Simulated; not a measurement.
# WIS2, PBE: a self-consistent calculation at fixed positions

Program: an electronic-structure code (development build), plane waves with its own PAW datasets. The system is an isolated atom, molecule or cluster in a periodic box.

## Input

Lengths are in Å, energies in eV and positions fractional. Keys for the starting density, mixing and convergence are left out.

```yaml
crystal:
  lattice:
    - [16.03259, 0.0, 0.0]
    - [0.0, 16.03259, 0.0]
    - [0.0, 0.0, 16.03259]
  atoms:
    - { symbol: W, position: [0.5, 0.5, 0.5] }
    - { symbol: I, position: [0.672491401, 0.5, 0.570862368] }
    - { symbol: S, position: [0.429398456, 0.622285461, 0.558008602] }
    - { symbol: S, position: [0.429398456, 0.377714539, 0.558008602] }
kpoints:
  mp_grid: { grid: [1, 1, 1], shift: [0.0, 0.0, 0.0] }
magnetization:
  spin_polarized: false
scf:
  occupations: { method: fermi_dirac }
  lower_state_search: "off"
hamiltonian:
  pseudopotentials: { kind: paw }
  xc: pbe
basis:
  ecutwfc: 420
```

## Result

- Free energy: -19697.5397 eV per cell, -4924.3849 eV per atom (its zero depends on the PAW datasets)
- Energy extrapolated to zero smearing: -19697.4661 eV per cell
- Valence electrons: 43
- k-points at the start of the run: 1
- Spin: not polarised

Electrons near each atom are the smooth valence density's integral over a sphere (radii in Å: W 1.40, I 1.40, S 1.32). The spheres may overlap, only waves up to 11 Å⁻¹ are summed, and the values aren't ionic charges.

| Atom | Electrons |
|---|---|
| W 1 | 11.86 |
| I 2 | 14.98 |
| S 3 | 5.01 |
| S 4 | 5.01 |

Long-wave Fourier components of the smooth valence density, as its integral over the cell times exp(-iG·r), in electrons:

| h k l | d, Å | Re | Im |
|---|---|---|---|
| 0 0 1 | 16.033 | -39.5 | 11.5 |
| 0 1 0 | 16.033 | -38.6 | 0.00 |
| 1 0 0 | 16.033 | -31.9 | 9.63 |
| 0 1 1 | 11.337 | 35.5 | -10.0 |
| 0 1 -1 | 11.337 | 35.5 | 10.0 |
| 1 0 1 | 11.337 | 25.1 | -15.5 |
| 1 0 -1 | 11.337 | 34.1 | -1.33 |
| 1 1 0 | 11.337 | 28.1 | -10.8 |
| 1 -1 0 | 11.337 | 28.1 | -10.8 |
| 1 1 1 | 9.256 | -21.3 | 15.4 |
| 1 1 -1 | 9.256 | -31.0 | 3.59 |
| 1 -1 1 | 9.256 | -21.3 | 15.4 |
| 1 -1 -1 | 9.256 | -31.0 | 3.59 |
| 0 0 2 | 8.016 | 30.3 | -19.4 |

This state isn't known to be the ground state.
